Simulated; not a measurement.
# CoW2B2, PBE: a self-consistent calculation at fixed positions

Program: an electronic-structure code (development build), plane waves with its own PAW datasets. The cell is strained, with displaced atoms. It was generated, and needn't be a real material.

## Input

Lengths are in Å, energies in eV and positions fractional. Keys for the starting density, mixing and convergence are left out.

```yaml
crystal:
  lattice:
    - [-0.009232, 0.006959, 3.094879]
    - [3.417007, -2.215885, 1.532162]
    - [3.422051, 2.209393, -1.552721]
  atoms:
    - { symbol: Co, position: [0.014596, 0.998659, 0.024113] }
    - { symbol: W, position: [0.536883, 0.717501, 0.724671] }
    - { symbol: W, position: [0.469637, 0.319205, 0.245761] }
    - { symbol: B, position: [0.722635, 0.73826, 0.270748] }
    - { symbol: B, position: [0.209269, 0.275944, 0.718839] }
kpoints:
  mp_grid: { grid: [7, 5, 5], shift: [0.0, 0.5, 0.0] }
magnetization:
  spin_polarized: false
scf:
  occupations: { method: fermi_dirac }
  lower_state_search: "off"
hamiltonian:
  pseudopotentials: { kind: paw }
  xc: pbe
basis:
  ecutwfc: 420
```

## Result

- Free energy: -26207.9715 eV per cell, -5241.5943 eV per atom (its zero depends on the PAW datasets)
- Energy extrapolated to zero smearing: -26207.9341 eV per cell
- Valence electrons: 51
- k-points at the start of the run: 88
- Spin: not polarised

Electrons near each atom are the smooth valence density's integral over a sphere (radii in Å: Co 1.39, W 1.40, B 1.15). The spheres may overlap, only waves up to 11 Å⁻¹ are summed, and the values aren't ionic charges.

| Atom | Electrons |
|---|---|
| Co 1 | 18.56 |
| W 2 | 13.12 |
| W 3 | 13.17 |
| B 4 | 3.68 |
| B 5 | 3.43 |

Long-wave Fourier components of the smooth valence density, as its integral over the cell times exp(-iG·r), in electrons:

| h k l | d, Å | Re | Im |
|---|---|---|---|
| 0 1 0 | 3.723 | 7.81 | 0.82 |
| 0 0 1 | 3.716 | 12.0 | -2.25 |
| 0 1 1 | 3.420 | 1.01 | -1.62 |
| 1 0 -1 | 2.826 | 13.5 | -0.20 |
| 1 1 0 | 2.813 | 11.1 | -1.69 |
| 1 0 0 | 2.543 | -0.08 | -0.80 |
| 1 1 -1 | 2.532 | 0.47 | 3.56 |
| 0 1 -1 | 2.216 | 17.7 | -0.10 |
| 1 -1 -1 | 2.046 | 16.4 | 0.51 |
| 1 0 -2 | 2.039 | 17.3 | 0.53 |
| 1 1 1 | 2.035 | 17.4 | -2.58 |
| 1 2 0 | 2.031 | 16.9 | -2.51 |
| 0 2 1 | 2.029 | 14.7 | -1.99 |
| 0 1 2 | 2.026 | 12.5 | -2.59 |

This state isn't known to be the ground state.
